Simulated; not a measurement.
# Zr2Br2, a composed functional: a self-consistent calculation at fixed positions

Program: an electronic-structure code (development build), plane waves with its own PAW datasets. The cell matches entry 4343762 of the Crystallography Open Database, at 0.983 times its volume per atom.

## Input

Lengths are in Å, energies in eV and positions fractional. Keys for the starting density, mixing and convergence are left out.

```yaml
crystal:
  lattice:
    - [3.483305, 0.0, 0.0]
    - [-1.741653, 3.016637, 0.0]
    - [-1.741653, 1.005546, 9.304127]
  atoms:
    - { symbol: Zr, position: [0.2092, 0.7908, 0.6276] }
    - { symbol: Zr, position: [0.7908, 0.2092, 0.3724] }
    - { symbol: Br, position: [0.3917, 0.6083, 0.1751] }
    - { symbol: Br, position: [0.6083, 0.3917, 0.8249] }
kpoints:
  mp_grid: { grid: [6, 6, 2], shift: [0.5, 0.5, 0.0] }
magnetization:
  spin_polarized: false
scf:
  occupations: { method: cold, width: 0.1485 }
  lower_state_search: "off"
hamiltonian:
  pseudopotentials: { kind: paw }
  xc: { exchange: b88, correlation: lyp }
basis:
  ecutwfc: 420
```

## Result

- Free energy: -13986.3106 eV per cell, -3496.5777 eV per atom (its zero depends on the PAW datasets)
- Energy extrapolated to zero smearing: -13986.3089 eV per cell
- Valence electrons: 38
- k-points at the start of the run: 24
- Spin: not polarised

Electrons near each atom are the smooth valence density's integral over a sphere (radii in Å: Zr 1.40, Br 1.40). The spheres may overlap, only waves up to 11 Å⁻¹ are summed, and the values aren't ionic charges.

| Atom | Electrons |
|---|---|
| Zr 1 | 10.03 |
| Zr 2 | 10.03 |
| Br 3 | 6.23 |
| Br 4 | 6.23 |

Long-wave Fourier components of the smooth valence density, as its integral over the cell times exp(-iG·r), in electrons:

| h k l | d, Å | Re | Im |
|---|---|---|---|
| 0 0 1 | 9.304 | -9.56 | 0.00 |
| 0 0 2 | 4.652 | -5.99 | 0.00 |
| 0 0 3 | 3.101 | 2.96 | 0.00 |
| 1 0 0 | 2.999 | -1.41 | 0.00 |
| 1 -1 -1 | 2.999 | -1.41 | 0.00 |
| 0 1 0 | 2.999 | -1.41 | 0.00 |
| 1 -1 0 | 2.949 | -8.90 | 0.00 |
| 1 0 -1 | 2.949 | -8.90 | 0.00 |
| 0 1 1 | 2.949 | -8.90 | 0.00 |
| 1 0 1 | 2.769 | 0.98 | 0.00 |
| 1 -1 -2 | 2.769 | 0.98 | 0.00 |
| 0 1 -1 | 2.769 | 0.98 | 0.00 |
| 0 1 2 | 2.654 | 13.9 | 0.00 |
| 1 0 -2 | 2.654 | 13.9 | 0.00 |

This state isn't known to be the ground state.
